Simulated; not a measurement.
# Si2Re, PBE: a self-consistent calculation at fixed positions

Program: an electronic-structure code (development build), plane waves with its own PAW datasets. The cell is strained, with displaced atoms. It was generated, and needn't be a real material.

## Input

Lengths are in Å, energies in eV and positions fractional. Keys for the starting density, mixing and convergence are left out.

```yaml
crystal:
  lattice:
    - [0.073428, 3.17486, 0.029266]
    - [3.12953, 0.073054, -0.067799]
    - [1.684678, 1.588226, -3.790619]
  atoms:
    - { symbol: Si, position: [0.362423, 0.324575, 0.406222] }
    - { symbol: Si, position: [0.64952, 0.688529, 0.701526] }
    - { symbol: Re, position: [0.04083, 0.962032, 0.025071] }
kpoints:
  mp_grid: { grid: [6, 6, 5], shift: [0.5, 0.0, 0.0] }
magnetization:
  spin_polarized: false
scf:
  occupations: { method: fermi_dirac, width: 0.0299 }
  lower_state_search: "off"
hamiltonian:
  pseudopotentials: { kind: paw }
  xc: pbe
basis:
  ecutwfc: 420
```

## Result

- Free energy: -12139.3801 eV per cell, -4046.4600 eV per atom (its zero depends on the PAW datasets)
- Energy extrapolated to zero smearing: -12139.3787 eV per cell
- Valence electrons: 23
- k-points at the start of the run: 90
- Spin: not polarised

Electrons near each atom are the smooth valence density's integral over a sphere (radii in Å: Si 1.40, Re 1.40). The spheres may overlap, only waves up to 11 Å⁻¹ are summed, and the values aren't ionic charges.

| Atom | Electrons |
|---|---|
| Si 1 | 4.23 |
| Si 2 | 4.27 |
| Re 3 | 14.19 |

Long-wave Fourier components of the smooth valence density, as the integral over the cell of the density times exp(-iG·r), in electrons:

| h k l | d, Å | Re | Im |
|---|---|---|---|
| 0 0 1 | 3.768 | 7.97 | -0.84 |
| 1 0 0 | 2.945 | 6.55 | -2.06 |
| 0 1 1 | 2.933 | 7.16 | 1.09 |
| 1 0 1 | 2.902 | 6.90 | -3.06 |
| 0 1 0 | 2.842 | 6.83 | 1.90 |
| 1 1 1 | 2.280 | 6.26 | -1.27 |
| 1 -1 0 | 2.175 | 4.98 | -2.49 |
| 0 1 2 | 2.002 | 4.51 | -0.39 |
| 1 0 -1 | 1.989 | 4.44 | -0.42 |
| 1 1 2 | 1.966 | 4.09 | -1.37 |
| 1 0 2 | 1.950 | 3.51 | -2.25 |
| 1 1 0 | 1.936 | 4.20 | -0.10 |
| 1 -1 -1 | 1.921 | 3.92 | -1.36 |
| 0 1 -1 | 1.917 | 3.67 | 1.54 |

This state isn't known to be the ground state.
